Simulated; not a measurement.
# NaRuRb2N6, PBE +U: a self-consistent calculation at fixed positions

Program: an electronic-structure code (development build), plane waves with its own PAW datasets. The cell is a known structure type with other elements put in, at an estimated volume. It was generated, and needn't be a real material.

## Input

Lengths are in Å, energies in eV and positions fractional. Keys for the starting density, mixing and convergence are left out.

```yaml
crystal:
  lattice:
    - [0.0, 4.162374, 4.162374]
    - [4.162374, 0.0, 4.162374]
    - [4.162374, 4.162374, 0.0]
  symmetry: { detect: false, time_reversal: true }
  atoms:
    - { symbol: Na, position: [0.5, 0.5, 0.5] }
    - { symbol: Ru, position: [0.0, 0.0, 0.0], spin: 2.0 }
    - { symbol: Rb, position: [0.25, 0.25, 0.25] }
    - { symbol: Rb, position: [0.75, 0.75, 0.75] }
    - { symbol: "N", position: [0.766, 0.234, 0.234] }
    - { symbol: "N", position: [0.234, 0.766, 0.234] }
    - { symbol: "N", position: [0.234, 0.766, 0.766] }
    - { symbol: "N", position: [0.766, 0.234, 0.766] }
    - { symbol: "N", position: [0.234, 0.234, 0.766] }
    - { symbol: "N", position: [0.766, 0.766, 0.234] }
kpoints:
  mp_grid: { grid: [4, 4, 4], shift: [0.0, 0.0, 0.0] }
magnetization:
  spin_polarized: true
scf:
  occupations: { method: cold, width: 0.0141 }
  lower_state_search: "off"
hamiltonian:
  pseudopotentials: { kind: paw }
  xc: pbe
  hubbard:
    projectors: all-electron-ortho-atomic
    sites:
      - { l: d, u_eff: 0.53, site: 1 }
      - { l: p, u_eff: 0.0, site: 4 }
      - { l: p, u_eff: 0.0, site: 5 }
      - { l: p, u_eff: 0.0, site: 6 }
      - { l: p, u_eff: 0.0, site: 7 }
      - { l: p, u_eff: 0.0, site: 8 }
      - { l: p, u_eff: 0.0, site: 9 }
    v: [{ species: [Ru, "N"], l: [d, p], v: 1.2, r_cut: 2.338 }]
basis:
  ecutwfc: 420
```

## Result

- Free energy: -16191.4275 eV per cell, -1619.1427 eV per atom (its zero depends on the PAW datasets)
- Energy extrapolated to zero smearing: -16191.4274 eV per cell
- Valence electrons: 73
- k-points at the start of the run: 36
- Spin: collinear
- Total spin moment of the cell: about -0.1 μB

Electrons near each atom are the smooth valence density's integral over a sphere (radii in Å: Na 1.40, Ru 1.40, Rb 1.40, N 1.02). The spheres may overlap, only waves up to 11 Å⁻¹ are summed, and the values aren't ionic charges. The spin moments are the program's own, from other spheres that don't overlap.

| Atom | Electrons | Spin moment, μB |
|---|---|---|
| Na 1 | 8.94 | 0.00 |
| Ru 2 | 16.24 | 0.00 |
| Rb 3 | 7.53 | 0.00 |
| Rb 4 | 7.53 | 0.00 |
| N 5 | 4.55 | -0.95 |
| N 6 | 4.55 | -0.95 |
| N 7 | 4.55 | 0.93 |
| N 8 | 4.55 | 0.93 |
| N 9 | 4.55 | 0.93 |
| N 10 | 4.55 | -0.95 |

Long-wave Fourier components of the smooth valence density, as its integral over the cell times exp(-iG·r), in electrons:

| h k l | d, Å | Re | Im |
|---|---|---|---|
| 0 0 1 | 4.806 | 7.37 | 0.00 |
| 0 1 0 | 4.806 | 7.43 | 0.00 |
| 1 0 0 | 4.806 | 7.43 | 0.00 |
| 1 1 1 | 4.806 | 7.43 | 0.00 |
| 0 1 1 | 4.162 | 16.2 | 0.00 |
| 1 0 1 | 4.162 | 16.2 | 0.00 |
| 1 1 0 | 4.162 | 16.2 | 0.00 |
| 0 1 -1 | 2.943 | 17.8 | 0.00 |
| 1 0 -1 | 2.943 | 17.8 | 0.00 |
| 1 1 2 | 2.943 | 17.8 | 0.00 |
| 1 2 1 | 2.943 | 17.8 | 0.00 |
| 1 -1 0 | 2.943 | 17.8 | 0.00 |
| 2 1 1 | 2.943 | 17.8 | 0.00 |
| 0 1 2 | 2.510 | 1.16 | 0.00 |

This state isn't known to be the ground state.
